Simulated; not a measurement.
# Zn4Sb4, HSE06: a self-consistent calculation at fixed positions

Program: an electronic-structure code (development build), plane waves with its own PAW datasets. The cell is a known structure type with other elements put in, then strained and with its atoms displaced. It was generated, and needn't be a real material.

## Input

Lengths are in Å, energies in eV and positions fractional. Keys for the starting density, mixing and convergence are left out.

```yaml
crystal:
  lattice:
    - [6.52778, 0.01417, 0.001687]
    - [0.012596, 5.806081, -0.006114]
    - [0.000905, -0.003689, 3.498126]
  atoms:
    - { symbol: Zn, position: [0.158729, 0.009273, 0.242067] }
    - { symbol: Zn, position: [0.777252, 0.03417, 0.740355] }
    - { symbol: Zn, position: [0.66927, 0.516939, 0.714159] }
    - { symbol: Zn, position: [0.318562, 0.520105, 0.237683] }
    - { symbol: Sb, position: [0.612658, 0.193413, 0.239872] }
    - { symbol: Sb, position: [0.456055, 0.817041, 0.727891] }
    - { symbol: Sb, position: [0.056986, 0.258413, 0.800633] }
    - { symbol: Sb, position: [0.952204, 0.701164, 0.235206] }
kpoints:
  mp_grid: { grid: [2, 2, 3], shift: [0, 0, 0] }
magnetization:
  spin_polarized: false
scf:
  occupations: { method: fermi_dirac }
hamiltonian:
  pseudopotentials: { kind: paw }
  xc: hse06
basis:
  ecutwfc: 420
```

## Result

The hybrid ran on the mesh above. Its free energy and density were then corrected to a 3×3×5 mesh, by adding the change that a PBE run showed between the two meshes.

- Free energy: -39221.1876 eV per cell, -4902.6484 eV per atom (its zero depends on the PAW datasets)
- Valence electrons: 108
- k-points at the start of the run: 8
- Spin: not polarised

Electrons near each atom are the smooth valence density's integral over a sphere (radii in Å: Zn 1.40, Sb 1.40). The spheres may overlap, only waves up to 11 Å⁻¹ are summed, and the values aren't ionic charges.

| Atom | Electrons |
|---|---|
| Zn 1 | 12.08 |
| Zn 2 | 12.46 |
| Zn 3 | 11.82 |
| Zn 4 | 11.51 |
| Sb 5 | 13.69 |
| Sb 6 | 13.55 |
| Sb 7 | 13.62 |
| Sb 8 | 13.42 |

Long-wave Fourier components of the smooth valence density, as its integral over the cell times exp(-iG·r), in electrons:

| h k l | d, Å | Re | Im |
|---|---|---|---|
| 1 0 0 | 6.528 | 0.17 | 5.44 |
| 0 1 0 | 5.806 | 5.00 | -1.31 |
| 1 1 0 | 4.348 | 9.06 | -1.84 |
| 1 -1 0 | 4.329 | 0.33 | 5.92 |
| 0 0 1 | 3.498 | 1.87 | -0.75 |
| 2 0 0 | 3.264 | 2.21 | -11.2 |
| 1 0 1 | 3.084 | -11.6 | -9.22 |
| 1 0 -1 | 3.083 | 21.6 | 2.83 |
| 0 1 -1 | 2.999 | -1.55 | -6.42 |
| 0 1 1 | 2.994 | 2.52 | -0.94 |
| 0 2 0 | 2.903 | 3.87 | -11.6 |
| 2 1 0 | 2.850 | -22.4 | 0.10 |
| 2 -1 0 | 2.840 | 21.6 | -12.6 |
| 1 1 -1 | 2.727 | -30.6 | 5.83 |

This state isn't known to be the ground state.
